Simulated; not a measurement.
# KHoSe2, PBE +U: a self-consistent calculation at fixed positions

Program: an electronic-structure code (development build), plane waves with its own PAW datasets. The cell is a known structure type with other elements put in, then strained and with its atoms displaced. It was generated, and needn't be a real material.

## Input

Lengths are in Å, energies in eV and positions fractional. Keys for the starting density, mixing and convergence are left out.

```yaml
crystal:
  lattice:
    - [4.003109, 0.061912, 0.243131]
    - [-1.947937, 3.43409, -0.099637]
    - [-1.541497, 1.17011, 7.879771]
  atoms:
    - { symbol: K, position: [0.003586, 0.013658, 0.007746] }
    - { symbol: Ho, position: [0.503262, 0.513067, 0.502753] }
    - { symbol: Se, position: [0.23767, 0.772204, 0.706172] }
    - { symbol: Se, position: [0.773533, 0.23836, 0.294293] }
kpoints:
  mp_grid: { grid: [5, 5, 3], shift: [0.5, 0.5, 0.5] }
magnetization:
  spin_polarized: false
scf:
  occupations: { method: fermi_dirac }
hamiltonian:
  pseudopotentials: { kind: paw }
  xc: pbe
  hubbard:
    projectors: all-electron-ortho-atomic
    sites: [{ species: Ho, l: f, u_eff: 3.47 }]
basis:
  ecutwfc: 420
```

## Result

- Free energy: -23797.0463 eV per cell, -5949.2616 eV per atom (its zero depends on the PAW datasets)
- Energy extrapolated to zero smearing: -23797.0224 eV per cell
- Valence electrons: 62
- k-points at the start of the run: 38
- Spin: not polarised

Electrons near each atom are the smooth valence density's integral over a sphere (radii in Å: K 1.40, Ho 1.40, Se 1.40). The spheres may overlap, only waves up to 11 Å⁻¹ are summed, and the values aren't ionic charges.

| Atom | Electrons |
|---|---|
| K 1 | 7.87 |
| Ho 2 | 18.92 |
| Se 3 | 15.13 |
| Se 4 | 15.12 |

Eigenvalues of the Hubbard occupation matrices (for one spin):

- Ho 2 4f: 0.06 0.15 1.00 1.00 1.00 1.00 1.00

Long-wave Fourier components of the smooth valence density, as its integral over the cell times exp(-iG·r), in electrons:

| h k l | d, Å | Re | Im |
|---|---|---|---|
| 0 0 1 | 7.952 | -19.6 | -0.05 |
| 0 0 2 | 3.976 | 0.17 | -1.09 |
| 1 0 0 | 3.515 | -6.42 | 0.08 |
| 0 1 0 | 3.423 | -6.44 | 0.63 |
| 1 -1 0 | 3.362 | -2.91 | 1.30 |
| 0 1 1 | 3.335 | -3.17 | -1.38 |
| 1 -1 -1 | 3.331 | -7.50 | -0.53 |
| 1 0 -1 | 3.264 | -3.04 | 0.87 |
| 1 0 1 | 3.168 | 40.3 | -1.67 |
| 0 1 -1 | 2.983 | 38.6 | -1.70 |
| 1 -1 1 | 2.906 | 1.88 | -0.55 |
| 1 -1 -2 | 2.846 | 37.6 | 2.02 |
| 0 1 2 | 2.816 | 0.91 | 0.32 |
| 1 0 -2 | 2.688 | 0.70 | -0.12 |

This state isn't known to be the ground state.
